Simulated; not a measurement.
# S4Nb2, LDA: a self-consistent calculation at fixed positions

Program: an electronic-structure code (development build), plane waves with its own PAW datasets. The cell matches entry 1520919 of the Crystallography Open Database, at 1.016 times its volume per atom.

## Input

Lengths are in Å, energies in eV and positions fractional. Keys for the starting density, mixing and convergence are left out.

```yaml
crystal:
  lattice:
    - [1.67093504, 2.90748628, 0.0]
    - [1.67093504, -2.90748628, 0.0]
    - [0.0, 0.0, -29.77856255]
  atoms:
    - { symbol: S, position: [0.253, 0.747, 0.30263] }
    - { symbol: S, position: [0.253, 0.747, 0.80263] }
    - { symbol: S, position: [0.253, 0.747, 0.19737] }
    - { symbol: S, position: [0.253, 0.747, 0.69737] }
    - { symbol: Nb, position: [0.9202, 0.0798, 0.25], spin: 1, spin_axis: [0.1574, 0.08015, 0.98428] }
    - { symbol: Nb, position: [0.9202, 0.0798, 0.75], spin: 1, spin_axis: [-0.5539, -0.66776, 0.49728] }
kpoints:
  mp_grid: { grid: [6, 6, 1], shift: [0.0, 0.0, 0.0] }
magnetization:
  noncollinear: true
  spin_orbit: false
scf:
  occupations: { method: fermi_dirac }
hamiltonian:
  pseudopotentials: { kind: paw }
  xc: lda
basis:
  ecutwfc: 420
```

## Result

- Free energy: -12369.7276 eV per cell, -2061.6213 eV per atom (its zero depends on the PAW datasets)
- Energy extrapolated to zero smearing: -12369.6445 eV per cell
- Valence electrons: 50
- k-points at the start of the run: 13
- Spin: spinor wavefunctions, with every site's spin moment under 0.01 μB

Electrons near each atom are the smooth valence density's integral over a sphere (radii in Å: S 1.32, Nb 1.40). The spheres may overlap, only waves up to 11 Å⁻¹ are summed, and the values aren't ionic charges.

| Atom | Electrons |
|---|---|
| S 1 | 5.38 |
| S 2 | 5.38 |
| S 3 | 5.38 |
| S 4 | 5.38 |
| Nb 5 | 11.45 |
| Nb 6 | 11.45 |

Long-wave Fourier components of the smooth valence density, as the integral over the cell of the density times exp(-iG·r), in electrons:

| h k l | d, Å | Re | Im |
|---|---|---|---|
| 0 0 2 | 14.889 | -43.4 | 0.00 |
| 0 0 4 | 7.445 | 28.0 | 0.00 |
| 0 0 6 | 4.963 | -12.7 | 0.00 |
| 0 0 8 | 3.722 | 4.31 | 0.00 |
| 0 0 10 | 2.978 | -3.18 | 0.00 |
| 1 -1 0 | 2.908 | -2.92 | 11.4 |
| 0 1 0 | 2.897 | 11.2 | 3.63 |
| 1 0 0 | 2.897 | 11.2 | -3.63 |
| 1 -1 2 | 2.854 | 0.75 | -11.0 |
| 1 -1 -2 | 2.854 | 0.75 | -11.0 |
| 0 1 2 | 2.844 | -11.0 | -1.46 |
| 0 1 -2 | 2.844 | -11.0 | -1.46 |
| 1 0 2 | 2.844 | -11.0 | 1.46 |
| 1 0 -2 | 2.844 | -11.0 | 1.46 |

This state isn't known to be the ground state.
